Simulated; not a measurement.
# Se8Au2P2, a composed functional: a self-consistent calculation at fixed positions

Program: an electronic-structure code (development build), plane waves with its own PAW datasets. The cell is a known structure type with other elements put in, at an estimated volume, with no exact symmetry. It was generated, and needn't be a real material.

## Input

Lengths are in Å, energies in eV and positions fractional. Keys for the starting density, mixing and convergence are left out.

```yaml
crystal:
  lattice:
    - [6.19540769, 0.02003611, 0.02204715]
    - [1.38372906, 6.99478976, 0.00770565]
    - [0.39160517, 1.65682828, 8.07996513]
  atoms:
    - { symbol: Se, position: [0.422508, 0.243555, 0.366197] }
    - { symbol: Se, position: [0.587972, 0.736837, 0.630468] }
    - { symbol: Se, position: [0.041489, 0.023549, 0.703168] }
    - { symbol: Se, position: [0.952859, 0.978967, 0.292796] }
    - { symbol: Se, position: [0.163529, 0.52382, 0.669236] }
    - { symbol: Se, position: [0.852202, 0.475677, 0.334229] }
    - { symbol: Au, position: [0.004643, 0.995896, 0.007214] }
    - { symbol: Au, position: [0.494867, 0.499163, 0.505857] }
    - { symbol: Se, position: [0.712339, 0.296456, 0.988151] }
    - { symbol: Se, position: [0.283609, 0.712277, 0.016058] }
    - { symbol: P, position: [0.734041, 0.245317, 0.245829] }
    - { symbol: P, position: [0.264419, 0.756768, 0.756284] }
kpoints:
  mp_grid: { grid: [3, 3, 3], shift: [0.5, 0.5, 0.0] }
magnetization:
  spin_polarized: false
scf:
  occupations: { method: fermi_dirac }
  lower_state_search: "off"
hamiltonian:
  pseudopotentials: { kind: paw }
  xc: { exchange: r2scan, correlation: pbesol }
basis:
  ecutwfc: 500
```

## Result

- Free energy: -71750.7495 eV per cell, -5979.2291 eV per atom (its zero depends on the PAW datasets)
- Energy extrapolated to zero smearing: -71750.7484 eV per cell
- Valence electrons: 176
- k-points at the start of the run: 14
- Spin: not polarised

Electrons near each atom are the smooth valence density's integral over a sphere (radii in Å: Se 1.40, Au 1.40, P 1.39). The spheres may overlap, only waves up to 11 Å⁻¹ are summed, and the values aren't ionic charges.

| Atom | Electrons |
|---|---|
| Se 1 | 15.23 |
| Se 2 | 15.26 |
| Se 3 | 15.27 |
| Se 4 | 15.39 |
| Se 5 | 15.26 |
| Se 6 | 15.13 |
| Au 7 | 18.08 |
| Au 8 | 18.08 |
| Se 9 | 15.26 |
| Se 10 | 15.31 |
| P 11 | 5.60 |
| P 12 | 5.50 |

Long-wave Fourier components of the smooth valence density, as its integral over the cell times exp(-iG·r), in electrons:

| h k l | d, Å | Re | Im |
|---|---|---|---|
| 0 0 1 | 8.078 | -13.3 | -0.73 |
| 0 1 0 | 6.847 | -7.96 | 0.22 |
| 1 0 0 | 6.073 | 11.5 | -0.57 |
| 0 1 1 | 5.834 | 6.15 | -2.14 |
| 1 1 0 | 5.047 | 65.4 | 0.55 |
| 1 0 1 | 4.881 | 47.1 | -2.09 |
| 1 0 -1 | 4.829 | 5.22 | 1.00 |
| 0 1 -1 | 4.771 | 53.7 | 3.34 |
| 1 1 1 | 4.620 | 41.7 | 0.52 |
| 1 -1 0 | 4.166 | 22.1 | -1.11 |
| 0 0 2 | 4.039 | 11.6 | -3.24 |
| 1 1 -1 | 4.006 | 25.2 | -1.56 |
| 1 -1 -1 | 3.889 | -1.60 | -4.12 |
| 0 1 2 | 3.833 | 15.2 | 1.52 |

This state isn't known to be the ground state.
